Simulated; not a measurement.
# F8V2, r2SCAN: a self-consistent calculation at fixed positions

Program: an electronic-structure code (development build), plane waves with its own PAW datasets. The cell matches entry 1539645 of the Crystallography Open Database, at 1.003 times its volume per atom.

## Input

Lengths are in Å, energies in eV and positions fractional. Keys for the starting density, mixing and convergence are left out.

```yaml
crystal:
  lattice:
    - [5.38597543, 0.0, 0.0]
    - [0.0, 5.17478033, 0.0]
    - [2.69344814, 0.0, 4.61667477]
  atoms:
    - { symbol: F, position: [0.6614, 0.4142, 0.6905] }
    - { symbol: F, position: [0.8386, 0.9142, 0.8095] }
    - { symbol: F, position: [0.3386, 0.5858, 0.3095] }
    - { symbol: F, position: [0.1614, 0.0858, 0.1905] }
    - { symbol: V, position: [0.0, 0.0, 0.0], spin: 2.0 }
    - { symbol: V, position: [0.5, 0.5, 0.5], spin: -2.0 }
    - { symbol: F, position: [0.1693, 0.2976, 0.7562] }
    - { symbol: F, position: [0.3307, 0.7976, 0.7438] }
    - { symbol: F, position: [0.8307, 0.7024, 0.2438] }
    - { symbol: F, position: [0.6693, 0.2024, 0.2562] }
kpoints:
  mp_grid: { grid: [4, 4, 4], shift: [0.0, 0.5, 0.5] }
magnetization:
  spin_polarized: true
scf:
  occupations: { method: fermi_dirac }
hamiltonian:
  pseudopotentials: { kind: paw }
  xc: r2scan
basis:
  ecutwfc: 500
```

## Result

- Free energy: -12319.9730 eV per cell, -1231.9973 eV per atom (its zero depends on the PAW datasets)
- Energy extrapolated to zero smearing: -12319.9725 eV per cell
- Valence electrons: 82
- k-points at the start of the run: 32
- Spin: collinear
- Total spin moment of the cell: about 0.0 μB

Electrons near each atom are the smooth valence density's integral over a sphere (radii in Å: F 0.96, V 1.40). The spheres may overlap, only waves up to 11 Å⁻¹ are summed, and the values aren't ionic charges. The spin moments are the program's own, from other spheres that don't overlap.

| Atom | Electrons | Spin moment, μB |
|---|---|---|
| F 1 | 6.74 | 0.04 |
| F 2 | 6.74 | -0.04 |
| F 3 | 6.74 | 0.04 |
| F 4 | 6.74 | -0.04 |
| V 5 | 14.14 | 0.72 |
| V 6 | 14.14 | -0.72 |
| F 7 | 6.78 | 0.00 |
| F 8 | 6.78 | 0.00 |
| F 9 | 6.78 | 0.00 |
| F 10 | 6.78 | 0.00 |

Long-wave Fourier components of the smooth valence density, as its integral over the cell times exp(-iG·r), in electrons:

| h k l | d, Å | Re | Im |
|---|---|---|---|
| 1 0 1 | 4.652 | 27.7 | 0.00 |
| 1 1 1 | 3.460 | 0.47 | 0.00 |
| 1 -1 1 | 3.460 | -0.47 | 0.00 |
| 1 1 0 | 3.460 | 24.8 | 0.00 |
| 1 -1 0 | 3.460 | 24.8 | 0.00 |
| 0 1 1 | 3.445 | 24.5 | 0.00 |
| 0 1 -1 | 3.445 | 24.5 | 0.00 |
| 1 0 -1 | 2.672 | 17.4 | 0.00 |
| 0 2 0 | 2.587 | 7.36 | 0.00 |
| 2 1 1 | 2.389 | -7.11 | 0.00 |
| 2 -1 1 | 2.389 | -7.11 | 0.00 |
| 1 1 2 | 2.374 | 0.24 | 0.00 |
| 1 -1 2 | 2.374 | 0.24 | 0.00 |
| 1 1 -1 | 2.374 | -7.59 | 0.00 |

This state isn't known to be the ground state.
